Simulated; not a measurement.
# Eu4Zn4P6, PBE: a self-consistent calculation at fixed positions

Program: an electronic-structure code (development build), plane waves with its own PAW datasets. The cell is strained, with displaced atoms. It was generated, and needn't be a real material.

## Input

Lengths are in Å, energies in eV and positions fractional. Keys for the starting density, mixing and convergence are left out.

```yaml
crystal:
  lattice:
    - [0.031642, 4.238659, -0.021495]
    - [7.944295, -2.059324, -0.006518]
    - [-0.910931, 2.160463, -9.243221]
  atoms:
    - { symbol: Eu, position: [0.299499, 0.880766, 0.335876] }
    - { symbol: Eu, position: [0.731426, 0.12593, 0.658342] }
    - { symbol: Eu, position: [0.413685, 0.73491, 0.96557] }
    - { symbol: Eu, position: [0.619987, 0.27607, 0.045767] }
    - { symbol: Zn, position: [0.017843, 0.755681, 0.693362] }
    - { symbol: Zn, position: [0.980297, 0.240546, 0.307827] }
    - { symbol: Zn, position: [0.402262, 0.471672, 0.648402] }
    - { symbol: Zn, position: [0.593694, 0.537906, 0.343383] }
    - { symbol: P, position: [0.061443, 0.027839, 0.874812] }
    - { symbol: P, position: [0.878707, 0.958066, 0.130121] }
    - { symbol: P, position: [0.147058, 0.521896, 0.195337] }
    - { symbol: P, position: [0.88718, 0.516821, 0.794786] }
    - { symbol: P, position: [0.386392, 0.238245, 0.452085] }
    - { symbol: P, position: [0.591989, 0.749788, 0.541063] }
kpoints:
  mp_grid: { grid: [5, 3, 2], shift: [0.5, 0.0, 0.0] }
magnetization:
  spin_polarized: false
scf:
  occupations: { method: fermi_dirac }
  lower_state_search: "off"
hamiltonian:
  pseudopotentials: { kind: paw }
  xc: pbe
basis:
  ecutwfc: 420
```

## Result

- Free energy: -52860.6710 eV per cell, -3775.7622 eV per atom (its zero depends on the PAW datasets)
- Energy extrapolated to zero smearing: -52858.9373 eV per cell
- Valence electrons: 146
- k-points at the start of the run: 16
- Spin: not polarised

Electrons near each atom are the smooth valence density's integral over a sphere (radii in Å: Eu 1.40, Zn 1.40, P 1.39). The spheres may overlap, only waves up to 11 Å⁻¹ are summed, and the values aren't ionic charges.

| Atom | Electrons |
|---|---|
| Eu 1 | 14.76 |
| Eu 2 | 14.71 |
| Eu 3 | 14.74 |
| Eu 4 | 14.70 |
| Zn 5 | 11.45 |
| Zn 6 | 11.26 |
| Zn 7 | 11.30 |
| Zn 8 | 11.30 |
| P 9 | 4.41 |
| P 10 | 4.46 |
| P 11 | 4.55 |
| P 12 | 4.64 |
| P 13 | 4.56 |
| P 14 | 4.60 |

Long-wave Fourier components of the smooth valence density, as its integral over the cell times exp(-iG·r), in electrons:

| h k l | d, Å | Re | Im |
|---|---|---|---|
| 0 0 1 | 9.234 | -7.02 | -1.91 |
| 0 1 0 | 7.921 | -2.73 | 1.85 |
| 0 1 -1 | 6.326 | 7.42 | 1.64 |
| 0 1 1 | 5.741 | -7.38 | 0.72 |
| 0 0 2 | 4.617 | -10.9 | -2.35 |
| 0 1 -2 | 4.170 | 13.3 | -2.20 |
| 1 0 0 | 4.026 | -16.6 | 2.57 |
| 1 -1 1 | 4.012 | -11.6 | 1.14 |
| 1 0 1 | 3.999 | -12.1 | 5.67 |
| 0 2 0 | 3.961 | -18.6 | -1.32 |
| 1 -1 0 | 3.953 | -10.6 | 3.96 |
| 0 1 2 | 3.829 | -12.5 | 1.25 |
| 0 2 -1 | 3.776 | -29.5 | 2.44 |
| 0 2 1 | 3.517 | -1.18 | 2.73 |

This state isn't known to be the ground state.
